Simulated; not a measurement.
# O8Ta4As2Li2, a composed functional: a self-consistent calculation at fixed positions

Program: an electronic-structure code (development build), plane waves with its own PAW datasets. The cell is a known structure type with other elements put in, at an estimated volume. It was generated, and needn't be a real material.

## Input

Lengths are in Å, energies in eV and positions fractional. Keys for the starting density, mixing and convergence are left out.

```yaml
crystal:
  lattice:
    - [5.008347, 0.0, 0.0]
    - [2.504173, -5.136831, 0.0]
    - [0.0, 0.0, -6.883538]
  atoms:
    - { symbol: O, position: [0.3648, 0.2704, 0.3687] }
    - { symbol: O, position: [0.6352, 0.7296, 0.8687] }
    - { symbol: Ta, position: [0.3953, 0.2094, 0.0] }
    - { symbol: Ta, position: [0.6047, 0.7906, 0.5] }
    - { symbol: O, position: [0.1687, 0.6626, 0.5136] }
    - { symbol: O, position: [0.8313, 0.3374, 0.0136] }
    - { symbol: As, position: [0.3031, 0.3938, 0.5543] }
    - { symbol: As, position: [0.6969, 0.6062, 0.0543] }
    - { symbol: Li, position: [0.7932, 0.4136, 0.7661] }
    - { symbol: Li, position: [0.2068, 0.5864, 0.2661] }
    - { symbol: O, position: [0.1039, 0.3212, 0.6587] }
    - { symbol: O, position: [0.8961, 0.6788, 0.1587] }
    - { symbol: O, position: [0.5749, 0.3212, 0.6587] }
    - { symbol: O, position: [0.4251, 0.6788, 0.1587] }
    - { symbol: Ta, position: [0.9357, 0.1286, 0.3484] }
    - { symbol: Ta, position: [0.0643, 0.8714, 0.8484] }
kpoints:
  mp_grid: { grid: [4, 4, 3], shift: [0.0, 0.0, 0.0] }
magnetization:
  spin_polarized: false
scf:
  occupations: { method: fermi_dirac }
  lower_state_search: "off"
hamiltonian:
  pseudopotentials: { kind: paw }
  xc: { exchange: { b88: 0.74, slater: 0.26 }, correlation: lda }
basis:
  ecutwfc: 420
```

## Result

- Free energy: -54506.4763 eV per cell, -3406.6548 eV per atom (its zero depends on the PAW datasets)
- Energy extrapolated to zero smearing: -54506.2801 eV per cell
- Valence electrons: 136
- k-points at the start of the run: 14
- Spin: not polarised

Electrons near each atom are the smooth valence density's integral over a sphere (radii in Å: O 0.95, Ta 1.40, As 1.40, Li 1.40). The spheres may overlap, only waves up to 11 Å⁻¹ are summed, and the values aren't ionic charges.

| Atom | Electrons |
|---|---|
| O 1 | 6.33 |
| O 2 | 6.33 |
| Ta 3 | 10.90 |
| Ta 4 | 10.90 |
| O 5 | 6.39 |
| O 6 | 6.39 |
| As 7 | 22.45 |
| As 8 | 22.45 |
| Li 9 | 7.16 |
| Li 10 | 7.16 |
| O 11 | 6.33 |
| O 12 | 6.33 |
| O 13 | 6.33 |
| O 14 | 6.33 |
| Ta 15 | 10.87 |
| Ta 16 | 10.87 |

Long-wave Fourier components of the smooth valence density, as its integral over the cell times exp(-iG·r), in electrons:

| h k l | d, Å | Re | Im |
|---|---|---|---|
| 0 1 0 | 5.137 | -21.6 | 0.00 |
| 1 0 0 | 4.502 | -7.04 | 0.00 |
| 1 1 0 | 4.502 | -7.04 | 0.00 |
| 0 1 1 | 4.117 | 4.36 | 12.0 |
| 0 1 -1 | 4.117 | -4.36 | 12.0 |
| 1 0 1 | 3.768 | 4.72 | 21.2 |
| 1 0 -1 | 3.768 | -4.72 | 21.2 |
| 1 1 1 | 3.768 | -4.72 | -21.2 |
| 1 1 -1 | 3.768 | 4.72 | -21.2 |
| 0 0 2 | 3.442 | 23.6 | -7.89 |
| 0 1 2 | 2.859 | -9.35 | 23.3 |
| 0 1 -2 | 2.859 | -9.35 | -23.3 |
| 1 2 0 | 2.827 | 22.3 | 0.00 |
| 1 -1 0 | 2.827 | 22.3 | 0.00 |

This state isn't known to be the ground state.
